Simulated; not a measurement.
# La2Co2AlC, PBE: a self-consistent calculation at fixed positions

Program: an electronic-structure code (development build), plane waves with its own PAW datasets. The cell is strained, with displaced atoms. It was generated, and needn't be a real material.

## Input

Lengths are in Å, energies in eV and positions fractional. Keys for the starting density, mixing and convergence are left out.

```yaml
crystal:
  lattice:
    - [-2.037197, 2.995155, 4.471874]
    - [4.0601, 0.011331, -0.014202]
    - [2.053761, 2.993354, -4.463039]
  atoms:
    - { symbol: La, position: [0.189561, 0.687183, 0.816238] }
    - { symbol: La, position: [0.823879, 0.311375, 0.185264] }
    - { symbol: Co, position: [0.291211, 0.001414, 0.292316] }
    - { symbol: Co, position: [0.69995, 0.98047, 0.708023] }
    - { symbol: Al, position: [0.493389, 0.510251, 0.496087] }
    - { symbol: C, position: [0.995535, 0.009623, 0.986178] }
kpoints:
  mp_grid: { grid: [4, 5, 4], shift: [0.5, 0.0, 0.0] }
magnetization:
  spin_polarized: false
scf:
  occupations: { method: fermi_dirac }
  lower_state_search: "off"
hamiltonian:
  pseudopotentials: { kind: paw }
  xc: pbe
basis:
  ecutwfc: 420
```

## Result

- Free energy: -23542.8269 eV per cell, -3923.8045 eV per atom (its zero depends on the PAW datasets)
- Energy extrapolated to zero smearing: -23542.7658 eV per cell
- Valence electrons: 63
- k-points at the start of the run: 40
- Spin: not polarised

Electrons near each atom are the smooth valence density's integral over a sphere (radii in Å: La 1.40, Co 1.39, Al 1.40, C 1.06). The spheres may overlap, only waves up to 11 Å⁻¹ are summed, and the values aren't ionic charges.

| Atom | Electrons |
|---|---|
| La 1 | 8.33 |
| La 2 | 8.33 |
| Co 3 | 17.27 |
| Co 4 | 17.40 |
| Al 5 | 2.44 |
| C 6 | 4.09 |

Long-wave Fourier components of the smooth valence density, as its integral over the cell times exp(-iG·r), in electrons:

| h k l | d, Å | Re | Im |
|---|---|---|---|
| 1 0 0 | 4.979 | -0.96 | -0.48 |
| 0 0 1 | 4.965 | -0.47 | 0.23 |
| 1 0 -1 | 4.460 | 25.3 | 1.04 |
| 1 -1 -1 | 3.705 | 24.8 | -0.68 |
| 0 1 0 | 3.686 | 25.3 | 1.48 |
| 0 1 1 | 3.369 | -14.9 | -0.46 |
| 1 -1 0 | 3.352 | -12.0 | 0.95 |
| 1 0 1 | 2.994 | -10.6 | -0.63 |
| 1 -1 -2 | 2.694 | -0.50 | -0.11 |
| 2 -1 -1 | 2.689 | 0.94 | -0.24 |
| 1 1 0 | 2.683 | -1.27 | -0.94 |
| 0 1 -1 | 2.670 | 2.18 | -0.56 |
| 2 0 -1 | 2.666 | -11.4 | 0.00 |
| 1 0 -2 | 2.660 | -9.92 | -0.27 |

This state isn't known to be the ground state.
